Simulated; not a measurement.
# NdPb3, a composed functional: a self-consistent calculation at fixed positions

Program: an electronic-structure code (development build), plane waves with its own PAW datasets. The cell is strained, with displaced atoms. It was generated, and needn't be a real material.

## Input

Lengths are in Å, energies in eV and positions fractional. Keys for the starting density, mixing and convergence are left out.

```yaml
crystal:
  lattice:
    - [5.029196, 0.05415, 0.042804]
    - [0.05415, 4.885687, -0.048582]
    - [0.042804, -0.048582, 5.071549]
  atoms:
    - { symbol: Nd, position: [0.002108, 0.020595, 0.980253] }
    - { symbol: Pb, position: [0.973438, 0.554672, 0.509934] }
    - { symbol: Pb, position: [0.497877, 0.050837, 0.477705] }
    - { symbol: Pb, position: [0.482802, 0.472314, 0.945293] }
kpoints:
  mp_grid: { grid: [4, 4, 4], shift: [0.5, 0.5, 0.5] }
magnetization:
  spin_polarized: false
scf:
  occupations: { method: fermi_dirac }
  lower_state_search: "off"
hamiltonian:
  pseudopotentials: { kind: paw }
  xc: { exchange: { pbe: 0.87, rpbe: 0.13 }, correlation: lda }
basis:
  ecutwfc: 420
```

## Result

- Free energy: -43416.7800 eV per cell, -10854.1950 eV per atom (its zero depends on the PAW datasets)
- Energy extrapolated to zero smearing: -43416.5314 eV per cell
- Valence electrons: 56
- k-points at the start of the run: 32
- Spin: not polarised

Electrons near each atom are the smooth valence density's integral over a sphere (radii in Å: Nd 1.40, Pb 1.40). The spheres may overlap, only waves up to 11 Å⁻¹ are summed, and the values aren't ionic charges.

| Atom | Electrons |
|---|---|
| Nd 1 | 11.54 |
| Pb 2 | 12.08 |
| Pb 3 | 12.08 |
| Pb 4 | 12.10 |

Long-wave Fourier components of the smooth valence density, as the integral over the cell of the density times exp(-iG·r), in electrons:

| h k l | d, Å | Re | Im |
|---|---|---|---|
| 0 0 1 | 5.070 | -1.23 | 4.13 |
| 1 0 0 | 5.028 | -0.74 | 0.35 |
| 0 1 0 | 4.884 | -0.53 | -2.92 |
| 1 0 1 | 3.601 | -0.13 | -2.55 |
| 0 1 -1 | 3.553 | -0.49 | 0.94 |
| 1 1 0 | 3.543 | -0.81 | 5.49 |
| 1 0 -1 | 3.540 | -0.63 | -2.15 |
| 0 1 1 | 3.483 | -0.42 | -6.18 |
| 1 -1 0 | 3.465 | 0.54 | -6.69 |
| 1 1 -1 | 2.907 | 27.1 | -6.07 |
| 1 1 1 | 2.901 | 26.3 | 1.22 |
| 1 -1 1 | 2.896 | 26.0 | 9.90 |
| 1 -1 -1 | 2.827 | 25.3 | 2.29 |
| 0 0 2 | 2.535 | 21.7 | 6.16 |

This state isn't known to be the ground state. Spin polarisation was switched off, and a magnetic state may lie much lower.
